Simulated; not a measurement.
# Cu2K2Se2, PBE: a self-consistent calculation at fixed positions

Program: an electronic-structure code (development build), plane waves with its own PAW datasets. The cell is a known structure type with other elements put in, at an estimated volume. It was generated, and needn't be a real material.

## Input

Lengths are in Å, energies in eV and positions fractional. Keys for the starting density, mixing and convergence are left out.

```yaml
crystal:
  lattice:
    - [4.570472, 0.0, 0.0]
    - [0.0, 4.570472, 0.0]
    - [0.0, 0.0, 7.419191]
  atoms:
    - { symbol: Cu, position: [0.75, 0.25, 0.5] }
    - { symbol: Cu, position: [0.25, 0.75, 0.5] }
    - { symbol: K, position: [0.25, 0.25, 0.166] }
    - { symbol: K, position: [0.75, 0.75, 0.834] }
    - { symbol: Se, position: [0.25, 0.25, 0.723] }
    - { symbol: Se, position: [0.75, 0.75, 0.277] }
kpoints:
  mp_grid: { grid: [4, 4, 3], shift: [0.5, 0.5, 0.5] }
magnetization:
  spin_polarized: false
scf:
  occupations: { method: fermi_dirac }
  lower_state_search: "off"
hamiltonian:
  pseudopotentials: { kind: paw }
  xc: pbe
basis:
  ecutwfc: 420
```

## Result

- Free energy: -27267.0095 eV per cell, -4544.5016 eV per atom (its zero depends on the PAW datasets)
- Energy extrapolated to zero smearing: -27267.0091 eV per cell
- Valence electrons: 88
- k-points at the start of the run: 6
- Spin: not polarised

Electrons near each atom are the smooth valence density's integral over a sphere (radii in Å: Cu 1.40, K 1.40, Se 1.40). The spheres may overlap, only waves up to 11 Å⁻¹ are summed, and the values aren't ionic charges.

| Atom | Electrons |
|---|---|
| Cu 1 | 18.10 |
| Cu 2 | 18.10 |
| K 3 | 7.86 |
| K 4 | 7.86 |
| Se 5 | 14.92 |
| Se 6 | 14.92 |

Long-wave Fourier components of the smooth valence density, as the integral over the cell of the density times exp(-iG·r), in electrons:

| h k l | d, Å | Re | Im |
|---|---|---|---|
| 0 0 1 | 7.419 | -33.3 | 0.00 |
| 0 1 1 | 3.891 | 14.3 | 0.00 |
| 0 1 -1 | 3.891 | -14.3 | 0.00 |
| 1 0 1 | 3.891 | 14.3 | 0.00 |
| 1 0 -1 | 3.891 | -14.3 | 0.00 |
| 0 0 2 | 3.710 | 2.38 | 0.00 |
| 1 1 0 | 3.232 | -3.52 | 0.00 |
| 1 -1 0 | 3.232 | 3.52 | 0.00 |
| 1 1 1 | 2.963 | -30.5 | 0.00 |
| 1 1 -1 | 2.963 | -30.5 | 0.00 |
| 1 -1 1 | 2.963 | 30.5 | 0.00 |
| 1 -1 -1 | 2.963 | 30.5 | 0.00 |
| 0 1 2 | 2.880 | -15.4 | 0.00 |
| 0 1 -2 | 2.880 | 15.4 | 0.00 |

This state isn't known to be the ground state.
